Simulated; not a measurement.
# Tb4Pt8, PBE: a self-consistent calculation at fixed positions

Program: an electronic-structure code (development build), plane waves with its own PAW datasets. The cell is a slab in vacuum. It was generated, and needn't be a real material.

## Input

Lengths are in Å, energies in eV and positions fractional. Keys for the starting density, mixing and convergence are left out.

```yaml
crystal:
  lattice:
    - [5.394914, 0.0, 0.0]
    - [2.73109, -4.908982, 0.0]
    - [0.0, 0.0, 19.274285]
  atoms:
    - { symbol: Tb, position: [0.187626, 0.215934, 0.124182] }
    - { symbol: Tb, position: [0.515514, 0.542257, 0.354663] }
    - { symbol: Tb, position: [0.550424, 0.520644, 0.191008] }
    - { symbol: Tb, position: [0.863072, 0.869707, 0.41905] }
    - { symbol: Pt, position: [0.704007, 0.692958, 0.040358] }
    - { symbol: Pt, position: [0.041988, 0.03103, 0.281489] }
    - { symbol: Pt, position: [0.67976, 0.18013, 0.036923] }
    - { symbol: Pt, position: [0.018734, 0.519995, 0.269916] }
    - { symbol: Pt, position: [0.848156, 0.849559, 0.165538] }
    - { symbol: Pt, position: [0.160914, 0.240298, 0.379146] }
    - { symbol: Pt, position: [0.20149, 0.673364, 0.037037] }
    - { symbol: Pt, position: [0.519741, 0.013536, 0.272437] }
kpoints:
  mp_grid: { grid: [4, 4, 1], shift: [0.0, 0.0, 0.0] }
magnetization:
  spin_polarized: false
scf:
  occupations: { method: fermi_dirac }
  lower_state_search: "off"
hamiltonian:
  pseudopotentials: { kind: paw }
  xc: pbe
basis:
  ecutwfc: 420
```

## Result

- Free energy: -139944.6983 eV per cell, -11662.0582 eV per atom (its zero depends on the PAW datasets)
- Energy extrapolated to zero smearing: -139942.9154 eV per cell
- Valence electrons: 220
- k-points at the start of the run: 10
- Spin: not polarised

Electrons near each atom are the smooth valence density's integral over a sphere (radii in Å: Tb 1.40, Pt 1.40). The spheres may overlap, only waves up to 11 Å⁻¹ are summed, and the values aren't ionic charges.

| Atom | Electrons |
|---|---|
| Tb 1 | 16.80 |
| Tb 2 | 16.91 |
| Tb 3 | 16.88 |
| Tb 4 | 16.81 |
| Pt 5 | 16.86 |
| Pt 6 | 17.16 |
| Pt 7 | 16.80 |
| Pt 8 | 17.16 |
| Pt 9 | 17.00 |
| Pt 10 | 17.10 |
| Pt 11 | 16.83 |
| Pt 12 | 17.13 |

Long-wave Fourier components of the smooth valence density, as the integral over the cell of the density times exp(-iG·r), in electrons:

| h k l | d, Å | Re | Im |
|---|---|---|---|
| 0 0 1 | 19.274 | 32.1 | -147 |
| 0 0 2 | 9.637 | -18.9 | -3.21 |
| 0 0 3 | 6.425 | 40.1 | -29.1 |
| 0 1 0 | 4.909 | 1.97 | 10.5 |
| 0 0 4 | 4.819 | 4.39 | -26.3 |
| 0 1 1 | 4.757 | -6.72 | 5.96 |
| 0 1 -1 | 4.757 | -9.39 | 10.7 |
| 1 1 0 | 4.742 | -10.3 | 12.5 |
| 1 0 0 | 4.714 | 10.4 | 12.5 |
| 1 1 1 | 4.604 | 4.07 | 19.2 |
| 1 1 -1 | 4.604 | 4.24 | -3.73 |
| 1 0 1 | 4.579 | -7.34 | 0.98 |
| 1 0 -1 | 4.579 | -12.8 | 17.8 |
| 0 1 2 | 4.374 | 3.50 | 13.4 |

This state isn't known to be the ground state. Spin polarisation was switched off, and a magnetic state may lie much lower.
